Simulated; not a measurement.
# Ce2Pt5Si4La, r2SCAN: a self-consistent calculation at fixed positions

Program: an electronic-structure code (development build), plane waves with its own PAW datasets. The cell is a stack of two films. It was generated, and needn't be a real material.

## Input

Lengths are in Å, energies in eV and positions fractional. Keys for the starting density, mixing and convergence are left out.

```yaml
crystal:
  lattice:
    - [4.181075, 0.017337, -0.012221]
    - [-0.017233, -4.192838, -0.001582]
    - [-0.039205, 0.005104, 14.067373]
  atoms:
    - { symbol: Ce, position: [0.580043, 0.379024, 0.132727] }
    - { symbol: Ce, position: [0.578241, 0.823013, 0.42073] }
    - { symbol: Pt, position: [0.141411, 0.356617, 0.532925] }
    - { symbol: Pt, position: [0.09751, 0.823509, 0.044142] }
    - { symbol: Si, position: [0.542754, 0.276945, 0.607104] }
    - { symbol: Si, position: [0.07834, 0.811239, 0.597834] }
    - { symbol: Si, position: [0.090367, 0.312839, 0.334849] }
    - { symbol: Si, position: [0.064906, 0.807582, 0.2184] }
    - { symbol: Pt, position: [0.335643, 0.752153, 0.764652] }
    - { symbol: Pt, position: [0.272994, 0.260921, 0.903424] }
    - { symbol: Pt, position: [0.810218, 0.803151, 0.905836] }
    - { symbol: La, position: [0.779344, 0.330185, 0.76392] }
kpoints:
  mp_grid: { grid: [4, 4, 2], shift: [0.0, 0.0, 0.0] }
magnetization:
  spin_polarized: false
scf:
  occupations: { method: fermi_dirac, width: 0.1476 }
  lower_state_search: standard
hamiltonian:
  pseudopotentials: { kind: paw }
  xc: r2scan
basis:
  ecutwfc: 500
```

## Result

- Free energy: -84687.9272 eV per cell, -7057.3273 eV per atom (its zero depends on the PAW datasets)
- Energy extrapolated to zero smearing: -84687.4347 eV per cell
- Valence electrons: 141
- k-points at the start of the run: 20
- Spin: not polarised

Electrons near each atom are the smooth valence density's integral over a sphere (radii in Å: Ce 1.40, Pt 1.40, Si 1.40, La 1.40). The spheres may overlap, only waves up to 11 Å⁻¹ are summed, and the values aren't ionic charges.

| Atom | Electrons |
|---|---|
| Ce 1 | 9.21 |
| Ce 2 | 9.25 |
| Pt 3 | 17.68 |
| Pt 4 | 17.24 |
| Si 5 | 4.35 |
| Si 6 | 3.86 |
| Si 7 | 3.15 |
| Si 8 | 3.29 |
| Pt 9 | 17.17 |
| Pt 10 | 16.97 |
| Pt 11 | 17.23 |
| La 12 | 8.72 |

Long-wave Fourier components of the smooth valence density, as its integral over the cell times exp(-iG·r), in electrons:

| h k l | d, Å | Re | Im |
|---|---|---|---|
| 0 0 1 | 14.067 | 21.7 | 30.2 |
| 0 0 2 | 7.034 | 17.5 | 13.8 |
| 0 0 3 | 4.689 | -18.4 | -0.80 |
| 0 1 0 | 4.193 | -3.42 | 10.4 |
| 1 0 0 | 4.181 | 8.22 | -20.7 |
| 0 1 -1 | 4.019 | 13.1 | 17.0 |
| 0 1 1 | 4.017 | 8.77 | 13.4 |
| 1 0 -1 | 4.014 | -3.42 | 3.42 |
| 1 0 1 | 4.001 | 13.8 | 0.19 |
| 1 0 -2 | 3.603 | 23.5 | -2.11 |
| 0 1 -2 | 3.603 | 8.30 | -12.6 |
| 0 1 2 | 3.600 | -2.30 | 3.72 |
| 1 0 2 | 3.585 | 13.1 | -13.0 |
| 0 0 4 | 3.517 | 1.68 | -5.18 |

This state isn't known to be the ground state.
